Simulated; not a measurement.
# CuC2N2S2, r2SCAN: a self-consistent calculation at fixed positions

Program: an electronic-structure code (development build), plane waves with its own PAW datasets. The cell matches entry 1559345 of the Crystallography Open Database, at 0.983 times its volume per atom.

## Input

Lengths are in Å, energies in eV and positions fractional. Keys for the starting density, mixing and convergence are left out.

```yaml
crystal:
  lattice:
    - [3.89323331, 0.0, 0.0]
    - [-2.24235031, 5.1571353, 0.0]
    - [0.51822487, 1.09867649, 5.90890684]
  atoms:
    - { symbol: Cu, position: [0.0, 0.0, 0.0] }
    - { symbol: C, position: [0.73998, 0.51547, 0.78756] }
    - { symbol: C, position: [0.26002, 0.48453, 0.21244] }
    - { symbol: "N", position: [0.12878, 0.28463, 0.15861] }
    - { symbol: "N", position: [0.87122, 0.71537, 0.84139] }
    - { symbol: S, position: [0.54961, 0.22294, 0.71543] }
    - { symbol: S, position: [0.45039, 0.77706, 0.28457] }
kpoints:
  mp_grid: { grid: [5, 4, 3], shift: [0.0, 0.5, 0.0] }
magnetization:
  spin_polarized: true
scf:
  occupations: { method: methfessel_paxton, width: 0.0842 }
hamiltonian:
  pseudopotentials: { kind: paw }
  xc: r2scan
basis:
  ecutwfc: 500
```

## Result

- Free energy: -9714.0434 eV per cell, -1387.7205 eV per atom (its zero depends on the PAW datasets)
- Energy extrapolated to zero smearing: -9714.0434 eV per cell
- Valence electrons: 49
- k-points at the start of the run: 30
- Spin: collinear
- Total spin moment of the cell: about 1.0 μB

Electrons near each atom are the smooth valence density's integral over a sphere (radii in Å: Cu 1.40, C 1.06, N 1.02, S 1.32). The spheres may overlap, only waves up to 11 Å⁻¹ are summed, and the values aren't ionic charges. The spin moments are the program's own, from other spheres that don't overlap.

| Atom | Electrons | Spin moment, μB |
|---|---|---|
| Cu 1 | 18.85 | 0.54 |
| C 2 | 4.95 | 0.00 |
| C 3 | 4.95 | 0.00 |
| N 4 | 5.47 | 0.05 |
| N 5 | 5.47 | 0.05 |
| S 6 | 5.64 | 0.05 |
| S 7 | 5.64 | 0.05 |

Long-wave Fourier components of the smooth valence density, as the integral over the cell of the density times exp(-iG·r), in electrons:

| h k l | d, Å | Re | Im |
|---|---|---|---|
| 0 0 1 | 5.909 | 21.8 | 0.00 |
| 0 1 0 | 5.070 | 10.3 | 0.00 |
| 0 1 1 | 4.251 | 14.0 | 0.00 |
| 1 -1 0 | 3.707 | 17.7 | 0.00 |
| 0 1 -1 | 3.541 | 13.5 | 0.00 |
| 1 0 0 | 3.528 | 14.1 | 0.00 |
| 1 0 1 | 3.256 | 7.97 | 0.00 |
| 1 -1 1 | 3.179 | 31.8 | 0.00 |
| 1 -1 -1 | 3.103 | 3.53 | 0.00 |
| 0 0 2 | 2.954 | 3.29 | 0.00 |
| 1 0 -1 | 2.844 | 26.8 | 0.00 |
| 0 1 2 | 2.784 | 9.77 | 0.00 |
| 1 -2 0 | 2.644 | 10.3 | 0.00 |
| 0 2 0 | 2.535 | 7.86 | 0.00 |

This state isn't known to be the ground state.
